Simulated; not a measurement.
# La2Au4, PBE with spin-orbit coupling: a self-consistent calculation at fixed positions

Program: an electronic-structure code (development build), plane waves with its own PAW datasets. The cell is a known structure type with other elements put in, at an estimated volume, with no exact symmetry. It was generated, and needn't be a real material.

## Input

Lengths are in Å, energies in eV and positions fractional. Keys for the starting density, mixing and convergence are left out.

```yaml
crystal:
  lattice:
    - [-0.01682806, 4.03483127, 4.08081863]
    - [4.06870665, 0.08369975, 3.98029183]
    - [4.16850563, 4.03410346, -0.01610024]
  atoms:
    - { symbol: La, position: [0.007094, 0.010453, 0.015428] }
    - { symbol: La, position: [0.198943, 0.238307, 0.309729] }
    - { symbol: Au, position: [0.601257, 0.665932, 0.593017] }
    - { symbol: Au, position: [0.127397, 0.607402, 0.651719] }
    - { symbol: Au, position: [0.63408, 0.617709, 0.13498] }
    - { symbol: Au, position: [0.601823, 0.127678, 0.639923] }
kpoints:
  mp_grid: { grid: [4, 4, 4], shift: [0.5, 0.0, 0.5] }
magnetization:
  noncollinear: true
  spin_orbit: true
scf:
  occupations: { method: cold, width: 0.0432 }
hamiltonian:
  pseudopotentials: { kind: paw_fr }
  xc: pbe
basis:
  ecutwfc: 420
```

## Result

- Free energy: -65261.1445 eV per cell, -10876.8574 eV per atom (its zero depends on the PAW datasets)
- Energy extrapolated to zero smearing: -65261.1443 eV per cell
- Valence electrons: 98
- k-points at the start of the run: 32
- Spin: spinor wavefunctions, with every site's spin moment under 0.01 μB

Electrons near each atom are the smooth valence density's integral over a sphere (radii in Å: La 1.40, Au 1.40). The spheres may overlap, only waves up to 11 Å⁻¹ are summed, and the values aren't ionic charges.

| Atom | Electrons |
|---|---|
| La 1 | 8.24 |
| La 2 | 8.27 |
| Au 3 | 17.92 |
| Au 4 | 17.91 |
| Au 5 | 17.90 |
| Au 6 | 17.91 |

Long-wave Fourier components of the smooth valence density, as its integral over the cell times exp(-iG·r), in electrons:

| h k l | d, Å | Re | Im |
|---|---|---|---|
| 1 0 0 | 4.723 | -15.2 | 12.0 |
| 0 0 1 | 4.720 | -17.2 | 14.3 |
| 1 1 1 | 4.699 | -17.4 | -14.1 |
| 0 1 0 | 4.569 | -13.0 | 14.9 |
| 0 1 1 | 4.125 | 0.38 | 0.80 |
| 1 1 0 | 4.037 | -4.56 | -3.12 |
| 1 0 1 | 3.991 | 9.94 | 0.03 |
| 1 0 -1 | 2.928 | 6.43 | 2.94 |
| 1 1 2 | 2.899 | 7.17 | -7.52 |
| 2 1 1 | 2.869 | 7.03 | -0.87 |
| 1 2 1 | 2.844 | 7.12 | 1.15 |
| 1 -1 0 | 2.839 | 6.30 | 3.80 |
| 0 1 -1 | 2.808 | 5.12 | -2.26 |
| 0 1 2 | 2.505 | 17.7 | 15.3 |

This state isn't known to be the ground state.
